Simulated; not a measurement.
# YB6, r2SCAN: a self-consistent calculation at fixed positions

Program: an electronic-structure code (development build), plane waves with its own PAW datasets. The cell is a known structure type with other elements put in, then strained and with its atoms displaced. It was generated, and needn't be a real material.

## Input

Lengths are in Å, energies in eV and positions fractional. Keys for the starting density, mixing and convergence are left out.

```yaml
crystal:
  lattice:
    - [4.057344, -0.000107, -0.000941]
    - [-0.000107, 4.050146, 0.003811]
    - [-0.000941, 0.003811, 4.055373]
  atoms:
    - { symbol: "Y", position: [0.94835, 0.999043, 0.016896] }
    - { symbol: B, position: [0.1829, 0.45092, 0.455454] }
    - { symbol: B, position: [0.462084, 0.203267, 0.505176] }
    - { symbol: B, position: [0.811676, 0.510415, 0.460106] }
    - { symbol: B, position: [0.473898, 0.783419, 0.461436] }
    - { symbol: B, position: [0.506648, 0.472454, 0.191492] }
    - { symbol: B, position: [0.453916, 0.531442, 0.828688] }
kpoints:
  mp_grid: { grid: [5, 5, 5], shift: [0.5, 0.5, 0.5] }
magnetization:
  spin_polarized: false
scf:
  occupations: { method: fermi_dirac }
  lower_state_search: "off"
hamiltonian:
  pseudopotentials: { kind: paw }
  xc: r2scan
basis:
  ecutwfc: 500
```

## Result

- Free energy: -4800.2810 eV per cell, -685.7544 eV per atom (its zero depends on the PAW datasets)
- Energy extrapolated to zero smearing: -4800.2633 eV per cell
- Valence electrons: 29
- k-points at the start of the run: 63
- Spin: not polarised

Electrons near each atom are the smooth valence density's integral over a sphere (radii in Å: Y 1.40, B 1.15). The spheres may overlap, only waves up to 11 Å⁻¹ are summed, and the values aren't ionic charges.

| Atom | Electrons |
|---|---|
| Y 1 | 8.78 |
| B 2 | 3.94 |
| B 3 | 3.71 |
| B 4 | 3.61 |
| B 5 | 3.58 |
| B 6 | 4.09 |
| B 7 | 3.41 |

Long-wave Fourier components of the smooth valence density, as its integral over the cell times exp(-iG·r), in electrons:

| h k l | d, Å | Re | Im |
|---|---|---|---|
| 1 0 0 | 4.057 | 0.25 | 0.96 |
| 0 0 1 | 4.055 | 0.70 | -2.39 |
| 0 1 0 | 4.050 | 0.03 | -0.38 |
| 1 0 -1 | 2.869 | 4.55 | 2.33 |
| 0 1 1 | 2.868 | 5.39 | 0.67 |
| 1 0 1 | 2.868 | 5.50 | 1.61 |
| 1 -1 0 | 2.866 | 5.98 | 1.87 |
| 1 1 0 | 2.866 | 5.01 | 1.51 |
| 0 1 -1 | 2.863 | 5.77 | 0.17 |
| 1 -1 -1 | 2.343 | 5.20 | 1.68 |
| 1 1 1 | 2.342 | 5.79 | 1.29 |
| 1 1 -1 | 2.340 | 5.96 | 1.71 |
| 1 -1 1 | 2.339 | 4.86 | 0.93 |
| 2 0 0 | 2.029 | 3.68 | 2.47 |

This state isn't known to be the ground state.
